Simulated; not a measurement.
# Br2Rb2F8Au2Sb2Mg2, PBE: a self-consistent calculation at fixed positions

Program: an electronic-structure code (development build), plane waves with its own PAW datasets. The cell is a stack of two films. It was generated, and needn't be a real material.

## Input

Lengths are in Å, energies in eV and positions fractional. Keys for the starting density, mixing and convergence are left out.

```yaml
crystal:
  lattice:
    - [6.186596, 0.002083, -0.143022]
    - [0.002199, 6.487188, 0.032087]
    - [-0.217995, 0.046332, 9.272477]
  atoms:
    - { symbol: Br, position: [0.876063, 0.679936, 0.221281] }
    - { symbol: Br, position: [0.382696, 0.175797, 0.219932] }
    - { symbol: Rb, position: [0.886718, 0.181705, 0.528351] }
    - { symbol: Rb, position: [0.382646, 0.677554, 0.524945] }
    - { symbol: F, position: [0.033902, 0.83148, 0.076092] }
    - { symbol: F, position: [0.524252, 0.029917, 0.080068] }
    - { symbol: F, position: [0.73561, 0.538231, 0.080524] }
    - { symbol: F, position: [0.225821, 0.327796, 0.083682] }
    - { symbol: F, position: [0.23447, 0.326826, 0.358775] }
    - { symbol: F, position: [0.720289, 0.528181, 0.362846] }
    - { symbol: F, position: [0.530816, 0.040714, 0.364501] }
    - { symbol: F, position: [0.031661, 0.829994, 0.361412] }
    - { symbol: Au, position: [0.627929, 0.943392, 0.738505] }
    - { symbol: Au, position: [0.123482, 0.93324, 0.737706] }
    - { symbol: Sb, position: [0.870561, 0.594367, 0.903509] }
    - { symbol: Sb, position: [0.373647, 0.258441, 0.902089] }
    - { symbol: Mg, position: [0.87834, 0.182293, 0.901657] }
    - { symbol: Mg, position: [0.376624, 0.682375, 0.901532] }
kpoints:
  mp_grid: { grid: [3, 3, 2], shift: [0.5, 0.0, 0.0] }
magnetization:
  spin_polarized: false
scf:
  occupations: { method: fermi_dirac }
  lower_state_search: "off"
hamiltonian:
  pseudopotentials: { kind: paw }
  xc: pbe
basis:
  ecutwfc: 420
```

## Result

- Free energy: -61671.4223 eV per cell, -3426.1901 eV per atom (its zero depends on the PAW datasets)
- Energy extrapolated to zero smearing: -61671.3317 eV per cell
- Valence electrons: 176
- k-points at the start of the run: 10
- Spin: not polarised

Electrons near each atom are the smooth valence density's integral over a sphere (radii in Å: Br 1.40, Rb 1.40, F 0.96, Au 1.40, Sb 1.40, Mg 1.40). The spheres may overlap, only waves up to 11 Å⁻¹ are summed, and the values aren't ionic charges.

| Atom | Electrons |
|---|---|
| Br 1 | 6.95 |
| Br 2 | 7.13 |
| Rb 3 | 7.52 |
| Rb 4 | 7.50 |
| F 5 | 6.68 |
| F 6 | 6.72 |
| F 7 | 6.87 |
| F 8 | 6.81 |
| F 9 | 6.69 |
| F 10 | 6.68 |
| F 11 | 6.73 |
| F 12 | 6.70 |
| Au 13 | 17.86 |
| Au 14 | 17.87 |
| Sb 15 | 13.33 |
| Sb 16 | 13.21 |
| Mg 17 | 8.98 |
| Mg 18 | 8.92 |

Long-wave Fourier components of the smooth valence density, as its integral over the cell times exp(-iG·r), in electrons:

| h k l | d, Å | Re | Im |
|---|---|---|---|
| 0 0 1 | 9.265 | 28.1 | 19.5 |
| 0 1 0 | 6.487 | 20.2 | 6.85 |
| 1 0 0 | 6.181 | -0.02 | -0.01 |
| 0 1 1 | 5.339 | -20.1 | 19.1 |
| 0 1 -1 | 5.289 | -1.40 | -28.3 |
| 1 0 -1 | 5.256 | 1.26 | -0.75 |
| 1 0 1 | 5.035 | -0.09 | 0.64 |
| 0 0 2 | 4.632 | -4.84 | 29.7 |
| 1 1 0 | 4.477 | -16.0 | 5.92 |
| 1 -1 0 | 4.473 | 5.59 | -17.6 |
| 1 -1 -1 | 4.093 | 22.5 | -9.76 |
| 1 1 -1 | 4.074 | -23.3 | -12.7 |
| 1 1 1 | 3.990 | -10.5 | 22.2 |
| 1 -1 1 | 3.965 | -13.0 | -22.3 |

This state isn't known to be the ground state.
